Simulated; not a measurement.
# Zr4O8, a composed functional: a self-consistent calculation at fixed positions

Program: an electronic-structure code (development build), plane waves with its own PAW datasets. The cell matches entry 9016714 of the Crystallography Open Database, at 0.982 times its volume per atom.

## Input

Lengths are in Å, energies in eV and positions fractional. Keys for the starting density, mixing and convergence are left out.

```yaml
crystal:
  lattice:
    - [5.119874, 0.0, 0.0]
    - [0.0, 5.18061, 0.0]
    - [-0.847809, 0.0, 5.217241]
  atoms:
    - { symbol: Zr, position: [0.2754, 0.0395, 0.2083] }
    - { symbol: Zr, position: [0.7246, 0.5395, 0.2917] }
    - { symbol: Zr, position: [0.7246, 0.9605, 0.7917] }
    - { symbol: Zr, position: [0.2754, 0.4605, 0.7083] }
    - { symbol: O, position: [0.07, 0.3317, 0.3447] }
    - { symbol: O, position: [0.93, 0.8317, 0.1553] }
    - { symbol: O, position: [0.93, 0.6683, 0.6553] }
    - { symbol: O, position: [0.07, 0.1683, 0.8447] }
    - { symbol: O, position: [0.4496, 0.7569, 0.4792] }
    - { symbol: O, position: [0.5504, 0.2569, 0.0208] }
    - { symbol: O, position: [0.5504, 0.2431, 0.5208] }
    - { symbol: O, position: [0.4496, 0.7431, 0.9792] }
kpoints:
  mp_grid: { grid: [4, 4, 4], shift: [0.0, 0.5, 0.5] }
magnetization:
  spin_polarized: false
scf:
  occupations: { method: fermi_dirac }
  lower_state_search: "off"
hamiltonian:
  pseudopotentials: { kind: paw }
  xc: { exchange: b88, correlation: pbe }
basis:
  ecutwfc: 420
```

## Result

- Free energy: -21362.5690 eV per cell, -1780.2141 eV per atom (its zero depends on the PAW datasets)
- Energy extrapolated to zero smearing: -21362.5690 eV per cell
- Valence electrons: 96
- k-points at the start of the run: 16
- Spin: not polarised

Electrons near each atom are the smooth valence density's integral over a sphere (radii in Å: Zr 1.40, O 0.95). The spheres may overlap, only waves up to 11 Å⁻¹ are summed, and the values aren't ionic charges.

| Atom | Electrons |
|---|---|
| Zr 1 | 10.40 |
| Zr 2 | 10.40 |
| Zr 3 | 10.40 |
| Zr 4 | 10.40 |
| O 5 | 5.82 |
| O 6 | 5.82 |
| O 7 | 5.82 |
| O 8 | 5.82 |
| O 9 | 5.80 |
| O 10 | 5.80 |
| O 11 | 5.80 |
| O 12 | 5.80 |

Long-wave Fourier components of the smooth valence density, as its integral over the cell times exp(-iG·r), in electrons:

| h k l | d, Å | Re | Im |
|---|---|---|---|
| 1 0 0 | 5.054 | -6.51 | 0.00 |
| 0 1 1 | 3.676 | 11.9 | 0.00 |
| 0 1 -1 | 3.676 | 11.9 | 0.00 |
| 1 1 0 | 3.618 | -8.02 | 0.00 |
| 1 -1 0 | 3.618 | 8.02 | 0.00 |
| 1 1 -1 | 3.147 | 24.0 | 0.00 |
| 1 -1 -1 | 3.147 | 24.0 | 0.00 |
| 1 1 1 | 2.825 | -13.0 | 0.00 |
| 1 -1 1 | 2.825 | -13.0 | 0.00 |
| 0 0 2 | 2.609 | -7.44 | 0.00 |
| 0 2 0 | 2.590 | -7.65 | 0.00 |
| 2 0 0 | 2.527 | 5.18 | 0.00 |
| 1 0 -2 | 2.486 | -15.6 | 0.00 |
| 0 1 2 | 2.330 | 6.09 | 0.00 |

This state isn't known to be the ground state.
